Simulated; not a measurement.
# S2YNa, PBE: a self-consistent calculation at fixed positions

Program: an electronic-structure code (development build), plane waves with its own PAW datasets. The cell is a known structure type with other elements put in, at an estimated volume. It was generated, and needn't be a real material.

## Input

Lengths are in Å, energies in eV and positions fractional. Keys for the starting density, mixing and convergence are left out.

```yaml
crystal:
  lattice:
    - [4.004185, 0.0, 0.0]
    - [-2.002092, 3.46773, 0.0]
    - [-2.002092, 1.15591, 6.862505]
  atoms:
    - { symbol: S, position: [0.23718, 0.76282, 0.71154] }
    - { symbol: S, position: [0.76282, 0.23718, 0.28846] }
    - { symbol: "Y", position: [0.5, 0.5, 0.5] }
    - { symbol: Na, position: [0.0, 0.0, 0.0] }
kpoints:
  mp_grid: { grid: [5, 5, 3], shift: [0.0, 0.0, 0.0] }
magnetization:
  spin_polarized: false
scf:
  occupations: { method: gaussian, width: 0.0712 }
  lower_state_search: "off"
hamiltonian:
  pseudopotentials: { kind: paw }
  xc: pbe
basis:
  ecutwfc: 420
```

## Result

- Free energy: -7146.6573 eV per cell, -1786.6643 eV per atom (its zero depends on the PAW datasets)
- Energy extrapolated to zero smearing: -7146.6573 eV per cell
- Valence electrons: 32
- k-points at the start of the run: 24
- Spin: not polarised

Electrons near each atom are the smooth valence density's integral over a sphere (radii in Å: S 1.32, Y 1.40, Na 1.40). The spheres may overlap, only waves up to 11 Å⁻¹ are summed, and the values aren't ionic charges.

| Atom | Electrons |
|---|---|
| S 1 | 5.41 |
| S 2 | 5.41 |
| Y 3 | 8.86 |
| Na 4 | 8.19 |

Long-wave Fourier components of the smooth valence density, as its integral over the cell times exp(-iG·r), in electrons:

| h k l | d, Å | Re | Im |
|---|---|---|---|
| 0 0 1 | 6.862 | -3.43 | 0.00 |
| 0 0 2 | 3.431 | 7.15 | 0.00 |
| 0 1 0 | 3.420 | 1.56 | 0.00 |
| 1 0 0 | 3.420 | 1.56 | 0.00 |
| 1 -1 -1 | 3.420 | 1.56 | 0.00 |
| 1 0 -1 | 3.286 | 6.47 | 0.00 |
| 0 1 1 | 3.286 | 6.47 | 0.00 |
| 1 -1 0 | 3.286 | 6.47 | 0.00 |
| 0 1 -1 | 2.876 | 16.2 | 0.00 |
| 1 0 1 | 2.876 | 16.2 | 0.00 |
| 1 -1 -2 | 2.876 | 16.2 | 0.00 |
| 0 1 2 | 2.652 | 3.46 | 0.00 |
| 1 0 -2 | 2.652 | 3.46 | 0.00 |
| 1 -1 1 | 2.652 | 3.46 | 0.00 |

This state isn't known to be the ground state.
